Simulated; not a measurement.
# Nd2O2Cl2, r2SCAN: a self-consistent calculation at fixed positions

Program: an electronic-structure code (development build), plane waves with its own PAW datasets. The cell is a known structure type with other elements put in, at an estimated volume. It was generated, and needn't be a real material.

## Input

Lengths are in Å, energies in eV and positions fractional. Keys for the starting density, mixing and convergence are left out.

```yaml
crystal:
  lattice:
    - [4.42131289, 0.0, 0.0]
    - [0.0, 4.42131289, 0.0]
    - [0.0, 0.0, 6.32449832]
  atoms:
    - { symbol: Nd, position: [0.0, 0.5, 0.778] }
    - { symbol: Nd, position: [0.5, 0.0, 0.222] }
    - { symbol: O, position: [0.0, 0.0, 0.5] }
    - { symbol: O, position: [0.5, 0.5, 0.5] }
    - { symbol: Cl, position: [0.0, 0.0, 0.0] }
    - { symbol: Cl, position: [0.5, 0.5, 0.0] }
kpoints:
  mp_grid: { grid: [4, 4, 3], shift: [0.5, 0.5, 0.5] }
magnetization:
  spin_polarized: false
scf:
  occupations: { method: fermi_dirac }
hamiltonian:
  pseudopotentials: { kind: paw }
  xc: r2scan
basis:
  ecutwfc: 500
```

## Result

- Free energy: -17995.7406 eV per cell, -2999.2901 eV per atom (its zero depends on the PAW datasets)
- Energy extrapolated to zero smearing: -17995.3831 eV per cell
- Valence electrons: 54
- k-points at the start of the run: 24 (the crystal's symmetry wasn't imposed)
- Spin: not polarised

Electrons near each atom are the smooth valence density's integral over a sphere (radii in Å: Nd 1.40, O 0.95, Cl 1.28). The spheres may overlap, only waves up to 11 Å⁻¹ are summed, and the values aren't ionic charges.

| Atom | Electrons |
|---|---|
| Nd 1 | 11.49 |
| Nd 2 | 11.49 |
| O 3 | 5.45 |
| O 4 | 5.45 |
| Cl 5 | 6.51 |
| Cl 6 | 6.51 |

Long-wave Fourier components of the smooth valence density, as its integral over the cell times exp(-iG·r), in electrons:

| h k l | d, Å | Re | Im |
|---|---|---|---|
| 0 0 1 | 6.324 | 4.09 | 0.00 |
| 0 1 1 | 3.624 | 0.00 | -15.8 |
| 0 1 -1 | 3.624 | 0.00 | 15.8 |
| 1 0 1 | 3.624 | 0.00 | 15.8 |
| 1 0 -1 | 3.624 | 0.00 | -15.8 |
| 0 0 2 | 3.162 | 4.07 | 0.00 |
| 1 1 0 | 3.126 | 3.06 | 0.00 |
| 1 -1 0 | 3.126 | 3.06 | 0.00 |
| 1 1 1 | 2.803 | -4.39 | 0.00 |
| 1 1 -1 | 2.803 | -4.39 | 0.00 |
| 1 -1 1 | 2.803 | -4.39 | 0.00 |
| 1 -1 -1 | 2.803 | -4.39 | 0.00 |
| 0 1 2 | 2.572 | 0.00 | -3.96 |
| 0 1 -2 | 2.572 | 0.00 | 3.96 |

This state isn't known to be the ground state.
